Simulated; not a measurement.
# Cl4K2Pd, r2SCAN: a self-consistent calculation at fixed positions

Program: an electronic-structure code (development build), plane waves with its own PAW datasets. The cell matches entry 2107184 of the Crystallography Open Database, at 1.011 times its volume per atom.

## Input

Lengths are in Å, energies in eV and positions fractional. Keys for the starting density, mixing and convergence are left out.

```yaml
crystal:
  lattice:
    - [7.051592, 0.0, 0.0]
    - [0.0, 7.051592, 0.0]
    - [0.0, 0.0, 4.094618]
  atoms:
    - { symbol: Cl, position: [0.23214, 0.23214, 0.0] }
    - { symbol: Cl, position: [0.76786, 0.23214, 0.0] }
    - { symbol: Cl, position: [0.76786, 0.76786, 0.0] }
    - { symbol: Cl, position: [0.23214, 0.76786, 0.0] }
    - { symbol: K, position: [0.0, 0.5, 0.5] }
    - { symbol: K, position: [0.5, 0.0, 0.5] }
    - { symbol: Pd, position: [0.0, 0.0, 0.0] }
kpoints:
  mp_grid: { grid: [3, 3, 5], shift: [0.0, 0.0, 0.5] }
magnetization:
  spin_polarized: false
scf:
  occupations: { method: fermi_dirac, width: 0.0722 }
  lower_state_search: "off"
hamiltonian:
  pseudopotentials: { kind: paw }
  xc: r2scan
basis:
  ecutwfc: 500
```

## Result

- Free energy: -14416.1350 eV per cell, -2059.4479 eV per atom (its zero depends on the PAW datasets)
- Energy extrapolated to zero smearing: -14416.1350 eV per cell
- Valence electrons: 64
- k-points at the start of the run: 9
- Spin: not polarised

Electrons near each atom are the smooth valence density's integral over a sphere (radii in Å: Cl 1.28, K 1.40, Pd 1.40). The spheres may overlap, only waves up to 11 Å⁻¹ are summed, and the values aren't ionic charges.

| Atom | Electrons |
|---|---|
| Cl 1 | 6.26 |
| Cl 2 | 6.26 |
| Cl 3 | 6.26 |
| Cl 4 | 6.26 |
| K 5 | 7.81 |
| K 6 | 7.81 |
| Pd 7 | 17.39 |

Long-wave Fourier components of the smooth valence density, as its integral over the cell times exp(-iG·r), in electrons:

| h k l | d, Å | Re | Im |
|---|---|---|---|
| 0 1 0 | 7.052 | 19.2 | 0.00 |
| 1 0 0 | 7.052 | 19.2 | 0.00 |
| 1 1 0 | 4.986 | 1.45 | 0.00 |
| 1 -1 0 | 4.986 | 1.45 | 0.00 |
| 0 0 1 | 4.095 | 20.9 | 0.00 |
| 0 1 1 | 3.541 | 14.8 | 0.00 |
| 0 1 -1 | 3.541 | 14.8 | 0.00 |
| 1 0 1 | 3.541 | 14.8 | 0.00 |
| 1 0 -1 | 3.541 | 14.8 | 0.00 |
| 0 2 0 | 3.526 | 7.66 | 0.00 |
| 2 0 0 | 3.526 | 7.66 | 0.00 |
| 1 1 1 | 3.164 | 22.7 | 0.00 |
| 1 1 -1 | 3.164 | 22.7 | 0.00 |
| 1 -1 1 | 3.164 | 22.7 | 0.00 |

This state isn't known to be the ground state.
